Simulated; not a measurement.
# NaGdS2, B3LYP: a self-consistent calculation at fixed positions

Program: an electronic-structure code (development build), plane waves with its own PAW datasets. The cell is a crystal's, with a point defect. It was generated, and needn't be a real material.

## Input

Lengths are in Å, energies in eV and positions fractional. Keys for the starting density, mixing and convergence are left out.

```yaml
crystal:
  lattice:
    - [4.147674, -0.039903, 0.062549]
    - [-2.108394, 3.612083, 0.03713]
    - [-1.981879, 1.347995, 6.84207]
  atoms:
    - { symbol: Na, position: [0.022394, 0.007527, 0.989662] }
    - { symbol: Gd, position: [0.520498, 0.505332, 0.495688], spin: 7.0 }
    - { symbol: S, position: [0.255773, 0.742183, 0.76323] }
    - { symbol: S, position: [0.756499, 0.236754, 0.2561] }
kpoints:
  mp_grid: { grid: [5, 5, 3], shift: [0, 0, 0] }
magnetization:
  spin_polarized: true
scf:
  occupations: { method: fermi_dirac }
hamiltonian:
  pseudopotentials: { kind: paw }
  xc: b3lyp
basis:
  ecutwfc: 420
```

## Result

- Free energy: -12657.7196 eV per cell, -3164.4299 eV per atom (its zero depends on the PAW datasets)
- Energy extrapolated to zero smearing: -12657.7196 eV per cell
- Valence electrons: 39
- k-points at the start of the run: 38
- Spin: collinear
- Total spin moment of the cell: about 7.0 μB

Electrons near each atom are the smooth valence density's integral over a sphere (radii in Å: Na 1.40, Gd 1.40, S 1.32). The spheres may overlap, only waves up to 11 Å⁻¹ are summed, and the values aren't ionic charges. The spin moments are the program's own, from other spheres that don't overlap.

| Atom | Electrons | Spin moment, μB |
|---|---|---|
| Na 1 | 8.25 | 0.00 |
| Gd 2 | 15.45 | 6.99 |
| S 3 | 5.32 | -0.03 |
| S 4 | 5.35 | -0.03 |

Long-wave Fourier components of the smooth valence density, as its integral over the cell times exp(-iG·r), in electrons:

| h k l | d, Å | Re | Im |
|---|---|---|---|
| 0 0 1 | 6.844 | -7.11 | 0.13 |
| 1 -1 -1 | 3.562 | -4.93 | 0.33 |
| 1 0 0 | 3.534 | -4.56 | 0.51 |
| 0 1 0 | 3.513 | -4.42 | 0.06 |
| 0 1 1 | 3.430 | 11.8 | 0.01 |
| 1 -1 0 | 3.423 | 11.7 | -1.04 |
| 0 0 2 | 3.422 | 11.8 | 2.36 |
| 1 0 -1 | 3.317 | 11.5 | -3.31 |
| 1 0 1 | 2.989 | 22.3 | -2.08 |
| 1 -1 -2 | 2.949 | 21.8 | -2.89 |
| 0 1 -1 | 2.890 | 21.5 | -0.69 |
| 0 1 2 | 2.756 | -3.39 | 0.35 |
| 1 -1 1 | 2.726 | -3.00 | 0.46 |
| 1 0 -2 | 2.631 | -3.07 | -0.02 |

This state isn't known to be the ground state.
